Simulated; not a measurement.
# N4Si4, PBE: a self-consistent calculation at fixed positions

Program: an electronic-structure code (development build), plane waves with its own PAW datasets. The cell is a known structure type with other elements put in, at an estimated volume. It was generated, and needn't be a real material.

## Input

Lengths are in Å, energies in eV and positions fractional. Keys for the starting density, mixing and convergence are left out.

```yaml
crystal:
  lattice:
    - [4.166959, 0.0, 0.0]
    - [0.0, 3.499874, 0.0]
    - [1.945882, 0.0, 7.531995]
  atoms:
    - { symbol: "N", position: [0.7487, 0.0475, 0.0778] }
    - { symbol: "N", position: [0.7513, 0.5475, 0.4222] }
    - { symbol: "N", position: [0.2513, 0.9525, 0.9222] }
    - { symbol: "N", position: [0.2487, 0.4525, 0.5778] }
    - { symbol: Si, position: [0.09608, 0.121, 0.10635] }
    - { symbol: Si, position: [0.40392, 0.621, 0.39365] }
    - { symbol: Si, position: [0.90392, 0.879, 0.89365] }
    - { symbol: Si, position: [0.59608, 0.379, 0.60635] }
kpoints:
  mp_grid: { grid: [5, 5, 3], shift: [0.0, 0.0, 0.5] }
magnetization:
  spin_polarized: false
scf:
  occupations: { method: fermi_dirac, width: 0.0569 }
  lower_state_search: "off"
hamiltonian:
  pseudopotentials: { kind: paw }
  xc: pbe
basis:
  ecutwfc: 420
```

## Result

- Free energy: -4066.8773 eV per cell, -508.3597 eV per atom (its zero depends on the PAW datasets)
- Energy extrapolated to zero smearing: -4066.8603 eV per cell
- Valence electrons: 36
- k-points at the start of the run: 24
- Spin: not polarised

Electrons near each atom are the smooth valence density's integral over a sphere (radii in Å: N 1.02, Si 1.40). The spheres may overlap, only waves up to 11 Å⁻¹ are summed, and the values aren't ionic charges.

| Atom | Electrons |
|---|---|
| N 1 | 5.38 |
| N 2 | 5.38 |
| N 3 | 5.38 |
| N 4 | 5.38 |
| Si 5 | 5.64 |
| Si 6 | 5.64 |
| Si 7 | 5.64 |
| Si 8 | 5.64 |

Long-wave Fourier components of the smooth valence density, as its integral over the cell times exp(-iG·r), in electrons:

| h k l | d, Å | Re | Im |
|---|---|---|---|
| 1 0 1 | 3.997 | 9.79 | 0.00 |
| 0 0 2 | 3.766 | 10.6 | 0.00 |
| 1 0 -1 | 3.236 | -2.36 | 0.00 |
| 0 1 1 | 3.174 | 15.2 | 0.00 |
| 0 1 -1 | 3.174 | 15.2 | 0.00 |
| 1 1 0 | 2.644 | 1.72 | 0.00 |
| 1 -1 0 | 2.644 | 1.72 | 0.00 |
| 1 1 1 | 2.633 | 1.60 | 0.00 |
| 1 -1 1 | 2.633 | -1.60 | 0.00 |
| 0 1 2 | 2.564 | -4.51 | 0.00 |
| 0 1 -2 | 2.564 | 4.51 | 0.00 |
| 1 0 3 | 2.420 | 10.5 | 0.00 |
| 1 1 -1 | 2.376 | 3.05 | 0.00 |
| 1 -1 -1 | 2.376 | -3.05 | 0.00 |

This state isn't known to be the ground state.
